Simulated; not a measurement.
# Na8Mg4Sn4, a composed functional: a self-consistent calculation at fixed positions

Program: an electronic-structure code (development build), plane waves with its own PAW datasets. The cell is a slab in vacuum. It was generated, and needn't be a real material.

## Input

Lengths are in Å, energies in eV and positions fractional. Keys for the starting density, mixing and convergence are left out.

```yaml
crystal:
  lattice:
    - [5.199244, 0.0, 0.0]
    - [-0.402548, 9.933719, 0.0]
    - [0.0, 0.0, 24.82319988]
  atoms:
    - { symbol: Na, position: [0.224231, 0.407949, 0.36795817] }
    - { symbol: Na, position: [0.710916, 0.42998, 0.52440423] }
    - { symbol: Na, position: [0.245495, 0.928745, 0.47654024] }
    - { symbol: Na, position: [0.647665, 0.920409, 0.65757839] }
    - { symbol: Na, position: [0.244029, 0.075389, 0.34946844] }
    - { symbol: Na, position: [0.7514, 0.088393, 0.52144341] }
    - { symbol: Na, position: [0.238649, 0.559593, 0.45600751] }
    - { symbol: Na, position: [0.554896, 0.58978, 0.64217754] }
    - { symbol: Mg, position: [0.677189, 0.702893, 0.40305843] }
    - { symbol: Mg, position: [0.164407, 0.779883, 0.59446305] }
    - { symbol: Mg, position: [0.733072, 0.231139, 0.39441191] }
    - { symbol: Mg, position: [0.198334, 0.256121, 0.57954517] }
    - { symbol: Sn, position: [0.20133, 0.747251, 0.34242161] }
    - { symbol: Sn, position: [0.742244, 0.725651, 0.52924036] }
    - { symbol: Sn, position: [0.298359, 0.249416, 0.46681794] }
    - { symbol: Sn, position: [0.652209, 0.236325, 0.63755527] }
kpoints:
  mp_grid: { grid: [4, 2, 1], shift: [0.5, 0.5, 0.0] }
magnetization:
  spin_polarized: false
scf:
  occupations: { method: fermi_dirac }
  lower_state_search: "off"
hamiltonian:
  pseudopotentials: { kind: paw }
  xc: { exchange: r2scan, correlation: pbesol }
efield:
  axis: 3
  dipole_correction: true
basis:
  ecutwfc: 500
```

## Result

- Free energy: -43825.5854 eV per cell, -2739.0991 eV per atom (its zero depends on the PAW datasets)
- Energy extrapolated to zero smearing: -43825.4416 eV per cell
- Valence electrons: 168
- k-points at the start of the run: 4
- Spin: not polarised

Electrons near each atom are the smooth valence density's integral over a sphere (radii in Å: Na 1.40, Mg 1.40, Sn 1.40). The spheres may overlap, only waves up to 11 Å⁻¹ are summed, and the values aren't ionic charges.

| Atom | Electrons |
|---|---|
| Na 1 | 8.28 |
| Na 2 | 8.29 |
| Na 3 | 8.21 |
| Na 4 | 8.19 |
| Na 5 | 8.20 |
| Na 6 | 8.25 |
| Na 7 | 8.28 |
| Na 8 | 8.19 |
| Mg 9 | 8.74 |
| Mg 10 | 8.78 |
| Mg 11 | 8.77 |
| Mg 12 | 8.82 |
| Sn 13 | 12.11 |
| Sn 14 | 12.23 |
| Sn 15 | 12.30 |
| Sn 16 | 12.16 |

Long-wave Fourier components of the smooth valence density, as its integral over the cell times exp(-iG·r), in electrons:

| h k l | d, Å | Re | Im |
|---|---|---|---|
| 0 0 1 | 24.823 | -134 | -3.46 |
| 0 0 2 | 12.412 | 55.8 | 3.57 |
| 0 1 0 | 9.934 | -1.32 | -1.89 |
| 0 1 1 | 9.223 | 6.70 | 6.68 |
| 0 1 -1 | 9.223 | -1.05 | 0.68 |
| 0 0 3 | 8.274 | 11.7 | -0.50 |
| 0 1 2 | 7.756 | -7.14 | -10.9 |
| 0 1 -2 | 7.756 | -2.86 | -1.62 |
| 0 1 3 | 6.358 | -0.75 | 9.25 |
| 0 1 -3 | 6.358 | 7.84 | 0.34 |
| 0 0 4 | 6.206 | -31.0 | -2.65 |
| 0 1 4 | 5.263 | 11.8 | -1.93 |
| 0 1 -4 | 5.263 | -6.65 | 3.99 |
| 1 0 0 | 5.195 | -16.3 | -7.16 |

This state isn't known to be the ground state.
